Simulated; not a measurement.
# Li2SnAg, PBE: a self-consistent calculation at fixed positions

Program: an electronic-structure code (development build), plane waves with its own PAW datasets. The cell is disordered. It was generated, and needn't be a real material.

## Input

Lengths are in Å, energies in eV and positions fractional. Keys for the starting density, mixing and convergence are left out.

```yaml
crystal:
  lattice:
    - [4.102345, -0.046032, -0.784161]
    - [-0.042981, 4.282842, -0.169254]
    - [0.180222, -0.384427, 4.133429]
  atoms:
    - { symbol: Li, position: [0.624346, 0.475736, 0.638028] }
    - { symbol: Li, position: [0.072076, 0.387225, 0.270495] }
    - { symbol: Sn, position: [0.149134, 0.973614, 0.756215] }
    - { symbol: Ag, position: [0.682212, 0.873813, 0.199746] }
kpoints:
  mp_grid: { grid: [4, 4, 5], shift: [0.0, 0.0, 0.0] }
magnetization:
  spin_polarized: false
scf:
  occupations: { method: fermi_dirac }
  lower_state_search: "off"
hamiltonian:
  pseudopotentials: { kind: paw }
  xc: pbe
basis:
  ecutwfc: 420
```

## Result

- Free energy: -14024.7754 eV per cell, -3506.1939 eV per atom (its zero depends on the PAW datasets)
- Energy extrapolated to zero smearing: -14024.7587 eV per cell
- Valence electrons: 39
- k-points at the start of the run: 42
- Spin: not polarised

Electrons near each atom are the smooth valence density's integral over a sphere (radii in Å: Li 1.40, Sn 1.40, Ag 1.40). The spheres may overlap, only waves up to 11 Å⁻¹ are summed, and the values aren't ionic charges.

| Atom | Electrons |
|---|---|
| Li 1 | 2.74 |
| Li 2 | 2.82 |
| Sn 3 | 12.28 |
| Ag 4 | 18.12 |

Long-wave Fourier components of the smooth valence density, as the integral over the cell of the density times exp(-iG·r), in electrons:

| h k l | d, Å | Re | Im |
|---|---|---|---|
| 0 1 0 | 4.247 | 17.1 | 10.8 |
| 1 0 0 | 4.132 | 0.25 | 6.12 |
| 0 0 1 | 4.074 | 3.40 | -4.64 |
| 0 1 -1 | 3.162 | -1.89 | 3.62 |
| 1 0 -1 | 3.140 | -17.1 | -4.75 |
| 1 -1 0 | 3.011 | 8.59 | 4.76 |
| 1 1 0 | 2.914 | -6.22 | -2.81 |
| 0 1 1 | 2.759 | 9.98 | 2.44 |
| 1 0 1 | 2.710 | 13.6 | 8.76 |
| 1 1 -1 | 2.626 | -12.8 | -16.1 |
| 1 -1 -1 | 2.434 | -16.9 | 2.70 |
| 1 -1 1 | 2.410 | 18.2 | 4.21 |
| 1 1 1 | 2.177 | 4.25 | 16.3 |
| 0 2 0 | 2.123 | 6.85 | 12.8 |

This state isn't known to be the ground state.
